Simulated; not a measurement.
# Cl4S8Yb4, r2SCAN: a self-consistent calculation at fixed positions

Program: an electronic-structure code (development build), plane waves with its own PAW datasets. The cell is a known structure type with other elements put in, at an estimated volume. It was generated, and needn't be a real material.

## Input

Lengths are in Å, energies in eV and positions fractional. Keys for the starting density, mixing and convergence are left out.

```yaml
crystal:
  lattice:
    - [14.145592, 0.0, 0.0]
    - [0.0, 4.204091, 0.0]
    - [0.0, 0.0, 6.692734]
  atoms:
    - { symbol: Cl, position: [0.4454, 0.25, 0.3923] }
    - { symbol: Cl, position: [0.0546, 0.75, 0.8923] }
    - { symbol: Cl, position: [0.9454, 0.25, 0.1077] }
    - { symbol: Cl, position: [0.5546, 0.75, 0.6077] }
    - { symbol: S, position: [0.2906, 0.25, 0.2261] }
    - { symbol: S, position: [0.2094, 0.75, 0.7261] }
    - { symbol: S, position: [0.7906, 0.25, 0.2739] }
    - { symbol: S, position: [0.7094, 0.75, 0.7739] }
    - { symbol: Yb, position: [0.13481, 0.25, 0.49404] }
    - { symbol: Yb, position: [0.36519, 0.75, 0.99404] }
    - { symbol: Yb, position: [0.63481, 0.25, 0.00596] }
    - { symbol: Yb, position: [0.86519, 0.75, 0.50596] }
    - { symbol: S, position: [0.4616, 0.25, 0.763] }
    - { symbol: S, position: [0.0384, 0.75, 0.263] }
    - { symbol: S, position: [0.9616, 0.25, 0.737] }
    - { symbol: S, position: [0.5384, 0.75, 0.237] }
kpoints:
  mp_grid: { grid: [2, 4, 3], shift: [0.0, 0.5, 0.0] }
magnetization:
  spin_polarized: false
scf:
  occupations: { method: fermi_dirac }
  lower_state_search: standard
hamiltonian:
  pseudopotentials: { kind: paw }
  xc: r2scan
basis:
  ecutwfc: 500
```

## Result

- Free energy: -66812.8552 eV per cell, -4175.8035 eV per atom (its zero depends on the PAW datasets)
- Energy extrapolated to zero smearing: -66812.4270 eV per cell
- Valence electrons: 172
- k-points at the start of the run: 8
- Spin: not polarised

Electrons near each atom are the smooth valence density's integral over a sphere (radii in Å: Cl 1.28, S 1.32, Yb 1.40). The spheres may overlap, only waves up to 11 Å⁻¹ are summed, and the values aren't ionic charges.

| Atom | Electrons |
|---|---|
| Cl 1 | 6.12 |
| Cl 2 | 6.12 |
| Cl 3 | 6.12 |
| Cl 4 | 6.12 |
| S 5 | 5.21 |
| S 6 | 5.21 |
| S 7 | 5.21 |
| S 8 | 5.21 |
| Yb 9 | 21.88 |
| Yb 10 | 21.88 |
| Yb 11 | 21.88 |
| Yb 12 | 21.88 |
| S 13 | 5.20 |
| S 14 | 5.20 |
| S 15 | 5.20 |
| S 16 | 5.20 |

Long-wave Fourier components of the smooth valence density, as its integral over the cell times exp(-iG·r), in electrons:

| h k l | d, Å | Re | Im |
|---|---|---|---|
| 2 0 0 | 7.073 | 8.49 | 0.00 |
| 1 0 1 | 6.050 | -41.4 | 0.00 |
| 1 0 -1 | 6.050 | -41.4 | 0.00 |
| 2 0 1 | 4.861 | 5.71 | 0.00 |
| 2 0 -1 | 4.861 | -5.71 | 0.00 |
| 3 0 1 | 3.855 | 68.8 | 0.00 |
| 3 0 -1 | 3.855 | 68.8 | 0.00 |
| 2 1 0 | 3.614 | -47.8 | 0.00 |
| 2 -1 0 | 3.614 | 47.8 | 0.00 |
| 0 1 1 | 3.560 | -12.8 | 0.00 |
| 0 1 -1 | 3.560 | 12.8 | 0.00 |
| 4 0 0 | 3.536 | -51.5 | 0.00 |
| 1 1 1 | 3.452 | 54.9 | 0.00 |
| 1 1 -1 | 3.452 | 54.9 | 0.00 |

This state isn't known to be the ground state.
